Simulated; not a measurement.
# Yb4P3, PBE: a self-consistent calculation at fixed positions

Program: an electronic-structure code (development build), plane waves with its own PAW datasets. The cell is a crystal's, with a point defect. It was generated, and needn't be a real material.

## Input

Lengths are in Å, energies in eV and positions fractional. Keys for the starting density, mixing and convergence are left out.

```yaml
crystal:
  lattice:
    - [-2.620801, 2.731267, 5.624977]
    - [2.505885, -2.656724, 5.530247]
    - [2.65411, 2.784762, -0.010093]
  atoms:
    - { symbol: Yb, position: [0.004991, 0.995656, 0.991551] }
    - { symbol: Yb, position: [0.002657, 0.494561, 0.512615] }
    - { symbol: Yb, position: [0.499866, 0.997467, 0.502001] }
    - { symbol: Yb, position: [0.510248, 0.499273, 0.997029] }
    - { symbol: P, position: [0.261228, 0.247997, 0.991008] }
    - { symbol: P, position: [0.246679, 0.747765, 0.49349] }
    - { symbol: P, position: [0.752043, 0.754811, 0.000749] }
kpoints:
  mp_grid: { grid: [3, 3, 5], shift: [0.0, 0.5, 0.0] }
magnetization:
  spin_polarized: false
scf:
  occupations: { method: fermi_dirac }
  lower_state_search: "off"
hamiltonian:
  pseudopotentials: { kind: paw }
  xc: pbe
basis:
  ecutwfc: 420
```

## Result

- Free energy: -57454.2252 eV per cell, -8207.7465 eV per atom (its zero depends on the PAW datasets)
- Energy extrapolated to zero smearing: -57453.9415 eV per cell
- Valence electrons: 111
- k-points at the start of the run: 23
- Spin: not polarised

Electrons near each atom are the smooth valence density's integral over a sphere (radii in Å: Yb 1.40, P 1.39). The spheres may overlap, only waves up to 11 Å⁻¹ are summed, and the values aren't ionic charges.

| Atom | Electrons |
|---|---|
| Yb 1 | 22.12 |
| Yb 2 | 22.17 |
| Yb 3 | 22.21 |
| Yb 4 | 22.09 |
| P 5 | 4.75 |
| P 6 | 4.78 |
| P 7 | 4.76 |

Long-wave Fourier components of the smooth valence density, as its integral over the cell times exp(-iG·r), in electrons:

| h k l | d, Å | Re | Im |
|---|---|---|---|
| 1 0 0 | 6.254 | -0.12 | -3.88 |
| 0 1 0 | 6.112 | 0.13 | 4.27 |
| 1 1 0 | 5.576 | -4.03 | -1.53 |
| 0 0 1 | 3.842 | 2.90 | 3.09 |
| 1 -1 0 | 3.713 | 2.68 | -1.34 |
| 2 1 0 | 3.358 | 0.43 | -0.50 |
| 1 0 1 | 3.330 | -0.04 | 4.95 |
| 0 1 -1 | 3.319 | -0.22 | -1.02 |
| 1 2 0 | 3.292 | -0.16 | 3.95 |
| 1 0 -1 | 3.220 | -0.20 | 1.31 |
| 0 1 1 | 3.191 | 0.27 | -1.96 |
| 1 1 -1 | 3.173 | 61.4 | 0.18 |
| 1 1 1 | 3.155 | 61.3 | -0.91 |
| 2 0 0 | 3.127 | 61.0 | -3.49 |

This state isn't known to be the ground state.
